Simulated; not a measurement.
# Ge2Se10Na2Ta2, a composed functional: a self-consistent calculation at fixed positions

Program: an electronic-structure code (development build), plane waves with its own PAW datasets. The cell is a known structure type with other elements put in, at an estimated volume. It was generated, and needn't be a real material.

## Input

Lengths are in Å, energies in eV and positions fractional. Keys for the starting density, mixing and convergence are left out.

```yaml
crystal:
  lattice:
    - [4.286904, 5.584769, 0.0]
    - [4.286904, -5.584769, 0.0]
    - [3.895701, 0.0, -8.411792]
  atoms:
    - { symbol: Ge, position: [0.3175, 0.6825, 0.75] }
    - { symbol: Ge, position: [0.6825, 0.3175, 0.25] }
    - { symbol: Se, position: [0.3034, 0.893, 0.8873] }
    - { symbol: Se, position: [0.107, 0.6966, 0.6127] }
    - { symbol: Se, position: [0.6966, 0.107, 0.1127] }
    - { symbol: Se, position: [0.893, 0.3034, 0.3873] }
    - { symbol: Na, position: [0.3301, 0.6699, 0.25] }
    - { symbol: Na, position: [0.6699, 0.3301, 0.75] }
    - { symbol: Se, position: [0.0646, 0.9354, 0.25] }
    - { symbol: Se, position: [0.9354, 0.0646, 0.75] }
    - { symbol: Ta, position: [0.0, 0.0, 0.0] }
    - { symbol: Ta, position: [0.0, 0.0, 0.5] }
    - { symbol: Se, position: [0.6338, 0.7566, 0.5891] }
    - { symbol: Se, position: [0.2434, 0.3662, 0.9109] }
    - { symbol: Se, position: [0.3662, 0.2434, 0.4109] }
    - { symbol: Se, position: [0.7566, 0.6338, 0.0891] }
kpoints:
  mp_grid: { grid: [3, 3, 2], shift: [0.5, 0.5, 0.0] }
magnetization:
  spin_polarized: false
scf:
  occupations: { method: fermi_dirac }
  lower_state_search: "off"
hamiltonian:
  pseudopotentials: { kind: paw }
  xc: { exchange: { slater: 0.53, rpbe: 0.47 }, correlation: lyp }
basis:
  ecutwfc: 420
```

## Result

- Free energy: -84979.6673 eV per cell, -5311.2292 eV per atom (its zero depends on the PAW datasets)
- Energy extrapolated to zero smearing: -84979.6204 eV per cell
- Valence electrons: 232
- k-points at the start of the run: 8
- Spin: not polarised

Electrons near each atom are the smooth valence density's integral over a sphere (radii in Å: Ge 1.40, Se 1.40, Na 1.40, Ta 1.40). The spheres may overlap, only waves up to 11 Å⁻¹ are summed, and the values aren't ionic charges.

| Atom | Electrons |
|---|---|
| Ge 1 | 13.84 |
| Ge 2 | 13.84 |
| Se 3 | 15.27 |
| Se 4 | 15.27 |
| Se 5 | 15.27 |
| Se 6 | 15.27 |
| Na 7 | 8.18 |
| Na 8 | 8.18 |
| Se 9 | 15.23 |
| Se 10 | 15.23 |
| Ta 11 | 11.41 |
| Ta 12 | 11.41 |
| Se 13 | 15.28 |
| Se 14 | 15.28 |
| Se 15 | 15.28 |
| Se 16 | 15.28 |

Long-wave Fourier components of the smooth valence density, as its integral over the cell times exp(-iG·r), in electrons:

| h k l | d, Å | Re | Im |
|---|---|---|---|
| 0 1 0 | 6.384 | 25.1 | 0.00 |
| 1 0 0 | 6.384 | 25.1 | 0.00 |
| 0 1 1 | 6.223 | -23.5 | 0.00 |
| 1 0 1 | 6.223 | 23.5 | 0.00 |
| 1 -1 0 | 5.585 | 8.13 | 0.00 |
| 1 -1 1 | 4.653 | -25.1 | 0.00 |
| 1 -1 -1 | 4.653 | 25.1 | 0.00 |
| 0 1 -1 | 4.406 | 34.0 | 0.00 |
| 1 0 -1 | 4.406 | -34.0 | 0.00 |
| 0 1 2 | 4.249 | 53.9 | 0.00 |
| 1 0 2 | 4.249 | 53.9 | 0.00 |
| 0 0 2 | 4.206 | -15.0 | 0.00 |
| 1 1 0 | 3.890 | 55.6 | 0.00 |
| 1 1 2 | 3.747 | -40.3 | 0.00 |

This state isn't known to be the ground state.
